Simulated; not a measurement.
# Sm2Si4Ru4, r2SCAN +U: a self-consistent calculation at fixed positions

Program: an electronic-structure code (development build), plane waves with its own PAW datasets. The cell is a known structure type with other elements put in, then strained and with its atoms displaced. It was generated, and needn't be a real material.

## Input

Lengths are in Å, energies in eV and positions fractional. Keys for the starting density, mixing and convergence are left out.

```yaml
crystal:
  lattice:
    - [-3.557123, 5.072816, 0.06418]
    - [3.553797, 0.068664, 5.538265]
    - [3.54654, 5.065237, 0.066722]
  atoms:
    - { symbol: Sm, position: [0.258298, 0.520539, 0.20962], spin: 5.0 }
    - { symbol: Si, position: [0.554319, 0.524269, 0.555674], spin: 0.0 }
    - { symbol: Si, position: [0.937882, 0.521564, 0.924079], spin: 0.0 }
    - { symbol: Si, position: [0.297579, 0.984323, 0.329711], spin: 0.0 }
    - { symbol: Si, position: [0.68866, 0.00557, 0.66684], spin: 0.0 }
    - { symbol: Sm, position: [0.001524, 0.005828, 0.980704], spin: -5.0 }
    - { symbol: Ru, position: [0.883567, 0.790872, 0.632259], spin: 2.0 }
    - { symbol: Ru, position: [0.608741, 0.198108, 0.905316], spin: -2.0 }
    - { symbol: Ru, position: [0.359564, 0.75145, 0.633086], spin: 2.0 }
    - { symbol: Ru, position: [0.626314, 0.285104, 0.347341], spin: -2.0 }
kpoints:
  mp_grid: { grid: [4, 3, 4], shift: [0.0, 0.5, 0.5] }
magnetization:
  spin_polarized: true
scf:
  occupations: { method: fermi_dirac, width: 0.0329 }
hamiltonian:
  pseudopotentials: { kind: paw }
  xc: r2scan
  hubbard:
    projectors: all-electron-ortho-atomic
    sites:
      - { species: Ru, l: d, u_eff: 1.65 }
      - { species: Sm, l: f, u_eff: 2.65 }
basis:
  ecutwfc: 500
```

## Result

- Free energy: -42634.7086 eV per cell, -4263.4709 eV per atom (its zero depends on the PAW datasets)
- Energy extrapolated to zero smearing: -42634.6939 eV per cell
- Valence electrons: 112
- k-points at the start of the run: 24
- Spin: collinear
- Total spin moment of the cell: about 0.0 μB

Electrons near each atom are the smooth valence density's integral over a sphere (radii in Å: Sm 1.40, Si 1.40, Ru 1.40). The spheres may overlap, only waves up to 11 Å⁻¹ are summed, and the values aren't ionic charges. The spin moments are the program's own, from other spheres that don't overlap.

| Atom | Electrons | Spin moment, μB |
|---|---|---|
| Sm 1 | 13.68 | 5.70 |
| Si 2 | 3.60 | 0.00 |
| Si 3 | 4.04 | 0.00 |
| Si 4 | 4.16 | 0.00 |
| Si 5 | 4.22 | 0.00 |
| Sm 6 | 13.68 | -5.69 |
| Ru 7 | 15.68 | 0.01 |
| Ru 8 | 15.37 | 0.03 |
| Ru 9 | 15.69 | -0.02 |
| Ru 10 | 15.40 | -0.04 |

Long-wave Fourier components of the smooth valence density, as its integral over the cell times exp(-iG·r), in electrons:

| h k l | d, Å | Re | Im |
|---|---|---|---|
| 0 1 0 | 5.536 | 5.18 | 2.78 |
| 1 0 0 | 5.184 | -8.32 | 5.85 |
| 0 1 1 | 5.179 | -11.8 | -2.05 |
| 1 -1 0 | 5.123 | -8.12 | -6.37 |
| 0 0 1 | 5.113 | -1.72 | 7.85 |
| 1 0 1 | 5.068 | 0.34 | 4.39 |
| 1 1 1 | 3.787 | 7.87 | 1.90 |
| 1 -1 1 | 3.690 | 5.28 | 4.30 |
| 1 -1 -1 | 3.552 | 0.33 | 0.28 |
| 1 1 0 | 3.138 | 25.3 | 25.0 |
| 0 2 1 | 3.137 | 23.0 | -29.9 |
| 1 -2 0 | 3.097 | 24.4 | -22.3 |
| 0 1 -1 | 3.094 | 23.9 | -29.9 |
| 1 -2 -1 | 2.990 | 12.5 | -1.28 |

This state isn't known to be the ground state. An open f shell has many self-consistent states, and a run often ends in a higher one.
